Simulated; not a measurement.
# ZrOs, a composed functional: a self-consistent calculation at fixed positions

Program: an electronic-structure code (development build), plane waves with its own PAW datasets. The cell matches entry 1523503 of the Crystallography Open Database, at 0.989 times its volume per atom.

## Input

Lengths are in Å, energies in eV and positions fractional. Keys for the starting density, mixing and convergence are left out.

```yaml
crystal:
  lattice:
    - [3.25047398, 0.0, 0.0]
    - [0.0, 3.25047398, 0.0]
    - [0.0, 0.0, 3.25047398]
  atoms:
    - { symbol: Zr, position: [0.5, 0.5, 0.5], spin: 0.0 }
    - { symbol: Os, position: [0.0, 0.0, 0.0], spin: 2.0 }
kpoints:
  mp_grid: { grid: [3, 3, 3], shift: [0, 0, 0] }
magnetization:
  spin_polarized: true
scf:
  occupations: { method: fermi_dirac }
hamiltonian:
  pseudopotentials: { kind: paw }
  xc: { preset: r2scan0, exx: 0.125 }
basis:
  ecutwfc: 500
```

## Result

The hybrid ran on the mesh above. Its free energy and density were then corrected to a 6×6×6 mesh, by adding the change that an r2SCAN run showed between the two meshes.

- Free energy: -15591.6607 eV per cell, -7795.8303 eV per atom (its zero depends on the PAW datasets)
- Valence electrons: 28
- k-points at the start of the run: 4
- Spin: collinear, with every site's spin moment under 0.01 μB

Electrons near each atom are the smooth valence density's integral over a sphere (radii in Å: Zr 1.40, Os 1.40). The spheres may overlap, only waves up to 11 Å⁻¹ are summed, and the values aren't ionic charges.

| Atom | Electrons |
|---|---|
| Zr 1 | 10.22 |
| Os 2 | 14.95 |

Long-wave Fourier components of the smooth valence density, as its integral over the cell times exp(-iG·r), in electrons:

| h k l | d, Å | Re | Im |
|---|---|---|---|
| 0 0 1 | 3.251 | 3.40 | 0.00 |
| 0 1 0 | 3.251 | 3.40 | 0.00 |
| 1 0 0 | 3.251 | 3.40 | 0.00 |
| 0 1 1 | 2.298 | 10.4 | 0.00 |
| 0 1 -1 | 2.298 | 10.4 | 0.00 |
| 1 0 1 | 2.298 | 10.4 | 0.00 |
| 1 0 -1 | 2.298 | 10.4 | 0.00 |
| 1 1 0 | 2.298 | 10.4 | 0.00 |
| 1 -1 0 | 2.298 | 10.4 | 0.00 |
| 1 1 1 | 1.877 | 1.68 | 0.00 |
| 1 1 -1 | 1.877 | 1.68 | 0.00 |
| 1 -1 1 | 1.877 | 1.68 | 0.00 |
| 1 -1 -1 | 1.877 | 1.68 | 0.00 |
| 0 0 2 | 1.625 | 4.99 | 0.00 |

This state isn't known to be the ground state.
